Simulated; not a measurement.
# Pd5ZnSe, HSE06: a self-consistent calculation at fixed positions

Program: an electronic-structure code (development build), plane waves with its own PAW datasets. The cell is strained, with displaced atoms. It was generated, and needn't be a real material.

## Input

Lengths are in Å, energies in eV and positions fractional. Keys for the starting density, mixing and convergence are left out.

```yaml
crystal:
  lattice:
    - [3.824015, 0.158618, 0.045398]
    - [0.158618, 3.843567, -0.050755]
    - [0.079734, -0.089143, 6.812914]
  atoms:
    - { symbol: Pd, position: [0.511423, 0.960895, 0.723546] }
    - { symbol: Pd, position: [0.0274, 0.435667, 0.722637] }
    - { symbol: Pd, position: [0.464405, 0.965516, 0.268976] }
    - { symbol: Pd, position: [0.056174, 0.44022, 0.309408] }
    - { symbol: Pd, position: [0.042473, 0.047092, 0.980479] }
    - { symbol: Zn, position: [0.448046, 0.584225, 0.009113] }
    - { symbol: Se, position: [0.99642, 0.978327, 0.4893] }
kpoints:
  mp_grid: { grid: [3, 3, 2], shift: [0, 0, 0] }
magnetization:
  spin_polarized: false
scf:
  occupations: { method: fermi_dirac }
hamiltonian:
  pseudopotentials: { kind: paw }
  xc: hse06
basis:
  ecutwfc: 420
```

## Result

The hybrid ran on the mesh above. Its free energy and density were then corrected to a 5×5×3 mesh, by adding the change that a PBE run showed between the two meshes.

- Free energy: -43665.2769 eV per cell, -6237.8967 eV per atom (its zero depends on the PAW datasets)
- Valence electrons: 118
- k-points at the start of the run: 10
- Spin: not polarised

Electrons near each atom are the smooth valence density's integral over a sphere (radii in Å: Pd 1.40, Zn 1.40, Se 1.40). The spheres may overlap, only waves up to 11 Å⁻¹ are summed, and the values aren't ionic charges.

| Atom | Electrons |
|---|---|
| Pd 1 | 17.72 |
| Pd 2 | 17.77 |
| Pd 3 | 17.86 |
| Pd 4 | 17.91 |
| Pd 5 | 17.74 |
| Zn 6 | 11.79 |
| Se 7 | 15.92 |

Long-wave Fourier components of the smooth valence density, as its integral over the cell times exp(-iG·r), in electrons:

| h k l | d, Å | Re | Im |
|---|---|---|---|
| 0 0 1 | 6.809 | -0.67 | 1.21 |
| 0 1 0 | 3.833 | 18.4 | -1.66 |
| 1 0 0 | 3.813 | 15.7 | -15.5 |
| 0 0 2 | 3.405 | -13.0 | 6.86 |
| 0 1 -1 | 3.380 | -5.30 | 0.53 |
| 1 0 1 | 3.364 | -16.1 | -2.09 |
| 0 1 1 | 3.301 | -3.16 | 1.51 |
| 1 0 -1 | 3.292 | -5.31 | -6.48 |
| 1 1 0 | 2.823 | -15.3 | -15.5 |
| 1 1 -1 | 2.610 | 14.7 | -6.18 |
| 1 1 1 | 2.606 | 15.0 | -8.33 |
| 1 -1 0 | 2.598 | -11.3 | 20.6 |
| 0 1 -2 | 2.581 | 6.69 | 4.12 |
| 1 0 2 | 2.572 | 17.6 | 9.45 |

This state isn't known to be the ground state.
